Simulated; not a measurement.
# Si2Rh4Ce2, r2SCAN: a self-consistent calculation at fixed positions

Program: an electronic-structure code (development build), plane waves with its own PAW datasets. The cell is strained, with displaced atoms. It was generated, and needn't be a real material.

## Input

Lengths are in Å, energies in eV and positions fractional. Keys for the starting density, mixing and convergence are left out.

```yaml
crystal:
  lattice:
    - [3.898965, 0.004431, -0.000332]
    - [1.939763, -8.569607, 0.001635]
    - [0.000334, 0.000826, -3.917026]
  atoms:
    - { symbol: Si, position: [0.288124, 0.365724, 0.739525] }
    - { symbol: Si, position: [0.617536, 0.651498, 0.272803] }
    - { symbol: Rh, position: [0.715574, 0.500378, 0.738344] }
    - { symbol: Rh, position: [0.329083, 0.491529, 0.243213] }
    - { symbol: Ce, position: [0.142936, 0.814406, 0.742389] }
    - { symbol: Ce, position: [0.882587, 0.210087, 0.241625] }
    - { symbol: Rh, position: [0.437124, 0.070585, 0.736358] }
    - { symbol: Rh, position: [0.583588, 0.914291, 0.271412] }
kpoints:
  mp_grid: { grid: [5, 2, 5], shift: [0.5, 0.0, 0.5] }
magnetization:
  spin_polarized: false
scf:
  occupations: { method: gaussian, width: 0.0384 }
  lower_state_search: standard
hamiltonian:
  pseudopotentials: { kind: paw }
  xc: r2scan
basis:
  ecutwfc: 500
```

## Result

- Free energy: -40122.8057 eV per cell, -5015.3507 eV per atom (its zero depends on the PAW datasets)
- Energy extrapolated to zero smearing: -40122.8022 eV per cell
- Valence electrons: 100
- k-points at the start of the run: 26
- Spin: not polarised

Electrons near each atom are the smooth valence density's integral over a sphere (radii in Å: Si 1.40, Rh 1.40, Ce 1.40). The spheres may overlap, only waves up to 11 Å⁻¹ are summed, and the values aren't ionic charges.

| Atom | Electrons |
|---|---|
| Si 1 | 4.42 |
| Si 2 | 4.83 |
| Rh 3 | 17.01 |
| Rh 4 | 17.16 |
| Ce 5 | 9.52 |
| Ce 6 | 9.42 |
| Rh 7 | 16.75 |
| Rh 8 | 16.87 |

Long-wave Fourier components of the smooth valence density, as its integral over the cell times exp(-iG·r), in electrons:

| h k l | d, Å | Re | Im |
|---|---|---|---|
| 0 1 0 | 8.572 | -1.36 | 0.24 |
| 0 2 0 | 4.286 | 29.2 | 4.69 |
| 0 0 1 | 3.917 | -3.63 | 0.06 |
| 1 0 0 | 3.804 | -24.6 | 1.42 |
| 1 1 0 | 3.800 | -6.99 | -2.67 |
| 0 1 -1 | 3.563 | -4.00 | -2.45 |
| 0 1 1 | 3.562 | 0.43 | 0.23 |
| 1 -1 0 | 3.224 | -6.99 | 1.00 |
| 1 2 0 | 3.217 | -24.9 | 0.74 |
| 0 2 -1 | 2.892 | -12.9 | -3.41 |
| 0 2 1 | 2.891 | 9.77 | 2.05 |
| 0 3 0 | 2.857 | -23.5 | -0.02 |
| 1 0 1 | 2.729 | -0.76 | 0.83 |
| 1 0 -1 | 2.728 | 4.81 | -3.18 |

This state isn't known to be the ground state.
